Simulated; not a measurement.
# PbAu, r2SCAN: a self-consistent calculation at fixed positions

Program: an electronic-structure code (development build), plane waves with its own PAW datasets. The cell is a known structure type with other elements put in, at an estimated volume, with no exact symmetry. It was generated, and needn't be a real material.

## Input

Lengths are in Å, energies in eV and positions fractional. Keys for the starting density, mixing and convergence are left out.

```yaml
crystal:
  lattice:
    - [3.61238828, 0.05889179, -0.006914]
    - [0.05889179, 3.90957995, 0.00057541]
    - [-0.006914, 0.00057541, 3.82818383]
  atoms:
    - { symbol: Pb, position: [0.027146, 0.047115, 0.020544] }
    - { symbol: Au, position: [0.488062, 0.592395, 0.490627] }
kpoints:
  mp_grid: { grid: [5, 5, 5], shift: [0.5, 0.0, 0.5] }
magnetization:
  spin_polarized: false
scf:
  occupations: { method: fermi_dirac }
  lower_state_search: "off"
hamiltonian:
  pseudopotentials: { kind: paw }
  xc: r2scan
basis:
  ecutwfc: 500
```

## Result

- Free energy: -25084.1800 eV per cell, -12542.0900 eV per atom (its zero depends on the PAW datasets)
- Energy extrapolated to zero smearing: -25084.1541 eV per cell
- Valence electrons: 33
- k-points at the start of the run: 63
- Spin: not polarised

Electrons near each atom are the smooth valence density's integral over a sphere (radii in Å: Pb 1.40, Au 1.40). The spheres may overlap, only waves up to 11 Å⁻¹ are summed, and the values aren't ionic charges.

| Atom | Electrons |
|---|---|
| Pb 1 | 11.88 |
| Au 2 | 17.74 |

Long-wave Fourier components of the smooth valence density, as its integral over the cell times exp(-iG·r), in electrons:

| h k l | d, Å | Re | Im |
|---|---|---|---|
| 0 1 0 | 3.908 | -2.92 | 5.07 |
| 0 0 1 | 3.828 | -4.88 | -2.02 |
| 1 0 0 | 3.611 | -4.82 | -2.52 |
| 0 1 1 | 2.735 | 15.5 | -8.15 |
| 0 1 -1 | 2.734 | 15.2 | -7.57 |
| 1 1 0 | 2.695 | 15.2 | -8.11 |
| 1 0 -1 | 2.632 | 16.7 | -0.10 |
| 1 0 1 | 2.622 | 16.3 | -0.48 |
| 1 -1 0 | 2.612 | 14.4 | 7.07 |
| 1 1 -1 | 2.206 | -2.16 | 2.72 |
| 1 1 1 | 2.201 | -3.21 | 0.70 |
| 1 -1 -1 | 2.160 | -1.86 | -3.25 |
| 1 -1 1 | 2.155 | -1.12 | -5.22 |
| 0 2 0 | 1.954 | 6.11 | -8.54 |

This state isn't known to be the ground state.
